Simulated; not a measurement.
# O2Cl3Os, PBE: a self-consistent calculation at fixed positions

Program: an electronic-structure code (development build), plane waves with its own PAW datasets. The system is an isolated atom, molecule or cluster in a periodic box.

## Input

Lengths are in Å, energies in eV and positions fractional. Keys for the starting density, mixing and convergence are left out.

```yaml
crystal:
  lattice:
    - [17.763048, 0.0, 0.0]
    - [0.0, 17.763048, 0.0]
    - [0.0, 0.0, 17.763048]
  atoms:
    - { symbol: O, position: [0.406541254, 0.406541254, 0.392165221] }
    - { symbol: Cl, position: [0.5, 0.313082507, 0.5] }
    - { symbol: Cl, position: [0.313082507, 0.5, 0.5] }
    - { symbol: Os, position: [0.406541254, 0.406541254, 0.5], spin: 2 }
    - { symbol: O, position: [0.406541254, 0.406541254, 0.607834779] }
    - { symbol: Cl, position: [0.5, 0.5, 0.5] }
kpoints:
  mp_grid: { grid: [1, 1, 1], shift: [0.0, 0.0, 0.0] }
magnetization:
  spin_polarized: true
scf:
  occupations: { method: fermi_dirac }
hamiltonian:
  pseudopotentials: { kind: paw }
  xc: pbe
basis:
  ecutwfc: 420
```

## Result

- Free energy: -15753.7110 eV per cell, -2625.6185 eV per atom (its zero depends on the PAW datasets)
- Energy extrapolated to zero smearing: -15753.6903 eV per cell
- Valence electrons: 49
- k-points at the start of the run: 1
- Spin: collinear
- Total spin moment of the cell: about 0.9 μB

Electrons near each atom are the smooth valence density's integral over a sphere (radii in Å: O 0.95, Cl 1.28, Os 1.40). The spheres may overlap, only waves up to 11 Å⁻¹ are summed, and the values aren't ionic charges. The spin moments are the program's own, from other spheres that don't overlap.

| Atom | Electrons | Spin moment, μB |
|---|---|---|
| O 1 | 5.40 | -0.06 |
| Cl 2 | 6.13 | 0.15 |
| Cl 3 | 6.13 | 0.15 |
| Os 4 | 14.86 | 0.35 |
| O 5 | 5.40 | -0.06 |
| Cl 6 | 6.09 | 0.03 |

Long-wave Fourier components of the smooth valence density, as its integral over the cell times exp(-iG·r), in electrons:

| h k l | d, Å | Re | Im |
|---|---|---|---|
| 0 0 1 | 17.763 | -45.4 | 0.00 |
| 0 1 0 | 17.763 | -39.3 | -21.6 |
| 1 0 0 | 17.763 | -39.3 | -21.6 |
| 0 1 1 | 12.560 | 36.4 | 19.7 |
| 0 1 -1 | 12.560 | 36.4 | 19.7 |
| 1 0 1 | 12.560 | 36.4 | 19.7 |
| 1 0 -1 | 12.560 | 36.4 | 19.7 |
| 1 1 0 | 12.560 | 22.5 | 37.5 |
| 1 -1 0 | 12.560 | 39.0 | 0.00 |
| 1 1 1 | 10.255 | -21.0 | -34.3 |
| 1 1 -1 | 10.255 | -21.0 | -34.3 |
| 1 -1 1 | 10.255 | -35.7 | 0.00 |
| 1 -1 -1 | 10.255 | -35.7 | 0.00 |
| 0 0 2 | 8.882 | 36.2 | 0.00 |

This state isn't known to be the ground state.
